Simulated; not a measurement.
# ThIn3, HSE06 with spin-orbit coupling: a self-consistent calculation at fixed positions

Program: an electronic-structure code (development build), plane waves with its own PAW datasets. The cell is strained, with displaced atoms. It was generated, and needn't be a real material.

## Input

Lengths are in Å, energies in eV and positions fractional. Keys for the starting density, mixing and convergence are left out.

```yaml
crystal:
  lattice:
    - [4.933686, 0.004129, 0.022426]
    - [0.004129, 4.892976, 0.044978]
    - [0.022426, 0.044978, 4.993302]
  atoms:
    - { symbol: Th, position: [0.015186, 0.990794, 0.988235] }
    - { symbol: In, position: [0.986746, 0.481037, 0.510443] }
    - { symbol: In, position: [0.546906, 0.000109, 0.494556] }
    - { symbol: In, position: [0.47952, 0.534383, 0.970441] }
kpoints:
  mp_grid: { grid: [2, 2, 2], shift: [0, 0, 0] }
magnetization:
  noncollinear: true
  spin_orbit: true
scf:
  occupations: { method: methfessel_paxton, width: 0.1344 }
hamiltonian:
  pseudopotentials: { kind: paw_fr }
  xc: hse06
basis:
  ecutwfc: 420
```

## Result

The hybrid ran on the mesh above. Its free energy and density were then corrected to a 4×4×4 mesh, by adding the change that a PBE run showed between the two meshes.

- Free energy: -30068.7656 eV per cell, -7517.1914 eV per atom (its zero depends on the PAW datasets)
- Valence electrons: 51
- k-points at the start of the run: 8
- Spin: spinor wavefunctions, with every site's spin moment under 0.01 μB

Electrons near each atom are the smooth valence density's integral over a sphere (radii in Å: Th 1.40, In 1.40). The spheres may overlap, only waves up to 11 Å⁻¹ are summed, and the values aren't ionic charges.

| Atom | Electrons |
|---|---|
| Th 1 | 8.35 |
| In 2 | 11.39 |
| In 3 | 11.39 |
| In 4 | 11.40 |

Long-wave Fourier components of the smooth valence density, as its integral over the cell times exp(-iG·r), in electrons:

| h k l | d, Å | Re | Im |
|---|---|---|---|
| 0 0 1 | 4.992 | -3.01 | 2.80 |
| 1 0 0 | 4.934 | -2.37 | 1.82 |
| 0 1 0 | 4.892 | -2.59 | 1.42 |
| 0 1 1 | 3.526 | -3.78 | 1.11 |
| 1 0 1 | 3.525 | -3.59 | -5.09 |
| 1 0 -1 | 3.494 | -4.17 | -4.37 |
| 1 1 0 | 3.477 | -3.25 | -0.13 |
| 1 -1 0 | 3.471 | -3.97 | 4.91 |
| 0 1 -1 | 3.463 | -3.26 | 5.09 |
| 1 1 1 | 2.879 | 24.8 | -0.04 |
| 1 -1 -1 | 2.859 | 24.3 | -1.71 |
| 1 -1 1 | 2.841 | 23.4 | 0.80 |
| 1 1 -1 | 2.828 | 23.7 | -2.70 |
| 0 0 2 | 2.496 | 20.6 | 2.29 |

This state isn't known to be the ground state.
